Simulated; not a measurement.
# Eu2Ti2N4, PBE +U: a self-consistent calculation at fixed positions

Program: an electronic-structure code (development build), plane waves with its own PAW datasets. The cell is a known structure type with other elements put in, at an estimated volume. It was generated, and needn't be a real material.

## Input

Lengths are in Å, energies in eV and positions fractional. Keys for the starting density, mixing and convergence are left out.

```yaml
crystal:
  lattice:
    - [4.08053941, 0.0, 0.0]
    - [0.0, 3.74592864, 0.0]
    - [0.0, 0.0, 7.8190047]
  atoms:
    - { symbol: Eu, position: [0.086, 0.0, 0.849] }
    - { symbol: Eu, position: [0.586, 0.5, 0.151] }
    - { symbol: Ti, position: [0.082, 0.0, 0.41] }
    - { symbol: Ti, position: [0.582, 0.5, 0.59] }
    - { symbol: "N", position: [0.5884, 0.0, 0.4726] }
    - { symbol: "N", position: [0.0884, 0.5, 0.5274] }
    - { symbol: "N", position: [0.1197, 0.0, 0.1627] }
    - { symbol: "N", position: [0.6197, 0.5, 0.8373] }
kpoints:
  mp_grid: { grid: [5, 5, 3], shift: [0.5, 0.0, 0.0] }
magnetization:
  spin_polarized: true
scf:
  occupations: { method: fermi_dirac, width: 0.0483 }
hamiltonian:
  pseudopotentials: { kind: paw }
  xc: pbe
  hubbard:
    projectors: all-electron-ortho-atomic
    sites:
      - { species: Eu, l: f, u_eff: 2.9 }
      - { species: Ti, l: d, u_eff: 2.62 }
basis:
  ecutwfc: 420
```

## Result

- Free energy: -24073.8603 eV per cell, -3009.2325 eV per atom (its zero depends on the PAW datasets)
- Energy extrapolated to zero smearing: -24073.8585 eV per cell
- Valence electrons: 78
- k-points at the start of the run: 18
- Spin: collinear
- Total spin moment of the cell: about 14.0 μB

Electrons near each atom are the smooth valence density's integral over a sphere (radii in Å: Eu 1.40, Ti 1.40, N 1.02). The spheres may overlap, only waves up to 11 Å⁻¹ are summed, and the values aren't ionic charges. The spin moments are the program's own, from other spheres that don't overlap.

| Atom | Electrons | Spin moment, μB |
|---|---|---|
| Eu 1 | 14.89 | 6.63 |
| Eu 2 | 14.89 | 6.63 |
| Ti 3 | 11.49 | 0.07 |
| Ti 4 | 11.49 | 0.07 |
| N 5 | 4.93 | -0.03 |
| N 6 | 4.93 | -0.03 |
| N 7 | 4.79 | -0.10 |
| N 8 | 4.79 | -0.10 |

Long-wave Fourier components of the smooth valence density, as its integral over the cell times exp(-iG·r), in electrons:

| h k l | d, Å | Re | Im |
|---|---|---|---|
| 0 0 1 | 7.819 | -4.92 | 0.00 |
| 0 0 2 | 3.909 | 3.58 | 0.00 |
| 1 0 1 | 3.618 | 1.13 | 4.25 |
| 1 0 -1 | 3.618 | -1.13 | -4.25 |
| 0 1 1 | 3.378 | 0.00 | 1.19 |
| 0 1 -1 | 3.378 | 0.00 | -1.19 |
| 1 0 2 | 2.823 | 9.95 | 19.6 |
| 1 0 -2 | 2.823 | -9.95 | -19.6 |
| 1 1 0 | 2.760 | 26.5 | -17.0 |
| 1 -1 0 | 2.760 | 26.5 | -17.0 |
| 0 1 2 | 2.705 | 0.00 | 25.4 |
| 0 1 -2 | 2.705 | 0.00 | -25.4 |
| 0 0 3 | 2.606 | -26.4 | 0.00 |
| 1 1 1 | 2.602 | 6.59 | -5.18 |

This state isn't known to be the ground state.
